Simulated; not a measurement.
# TaSe2, r2SCAN: a self-consistent calculation at fixed positions

Program: an electronic-structure code (development build), plane waves with its own PAW datasets. The cell is a known structure type with other elements put in, at an estimated volume. It was generated, and needn't be a real material.

## Input

Lengths are in Å, energies in eV and positions fractional. Keys for the starting density, mixing and convergence are left out.

```yaml
crystal:
  lattice:
    - [-1.745522, 3.01027, 0.0]
    - [1.745522, 0.0, 11.926586]
    - [1.745522, 3.01027, 0.0]
  atoms:
    - { symbol: Ta, position: [0.92, 0.0, 0.92] }
    - { symbol: Se, position: [0.3584, 0.1928, 0.1656] }
    - { symbol: Se, position: [0.1656, 0.8072, 0.3584] }
kpoints:
  mp_grid: { grid: [6, 2, 6], shift: [0.0, 0.0, 0.0] }
magnetization:
  spin_polarized: false
scf:
  occupations: { method: gaussian, width: 0.0558 }
  lower_state_search: "off"
hamiltonian:
  pseudopotentials: { kind: paw }
  xc: r2scan
basis:
  ecutwfc: 500
```

## Result

- Free energy: -20899.5537 eV per cell, -6966.5179 eV per atom (its zero depends on the PAW datasets)
- Energy extrapolated to zero smearing: -20899.5485 eV per cell
- Valence electrons: 45
- k-points at the start of the run: 26
- Spin: not polarised

Electrons near each atom are the smooth valence density's integral over a sphere (radii in Å: Ta 1.40, Se 1.40). The spheres may overlap, only waves up to 11 Å⁻¹ are summed, and the values aren't ionic charges.

| Atom | Electrons |
|---|---|
| Ta 1 | 10.56 |
| Se 2 | 14.69 |
| Se 3 | 14.69 |

Long-wave Fourier components of the smooth valence density, as the integral over the cell of the density times exp(-iG·r), in electrons:

| h k l | d, Å | Re | Im |
|---|---|---|---|
| 0 1 0 | 11.927 | 23.2 | 0.00 |
| 0 2 0 | 5.963 | -11.0 | 0.00 |
| 0 3 0 | 3.975 | -13.9 | 0.00 |
| 1 0 1 | 3.010 | -18.0 | 8.62 |
| 0 0 1 | 2.996 | 4.19 | -14.6 |
| 0 1 1 | 2.996 | 4.19 | -14.6 |
| 1 0 0 | 2.996 | 4.19 | -14.6 |
| 1 -1 0 | 2.996 | 4.19 | -14.6 |
| 0 4 0 | 2.982 | 9.13 | 0.00 |
| 1 1 1 | 2.919 | -4.10 | 6.30 |
| 1 -1 1 | 2.919 | -4.10 | 6.30 |
| 0 1 -1 | 2.823 | 5.51 | -7.90 |
| 0 2 1 | 2.823 | 5.51 | 7.90 |
| 1 1 0 | 2.823 | 5.51 | 7.90 |

This state isn't known to be the ground state.
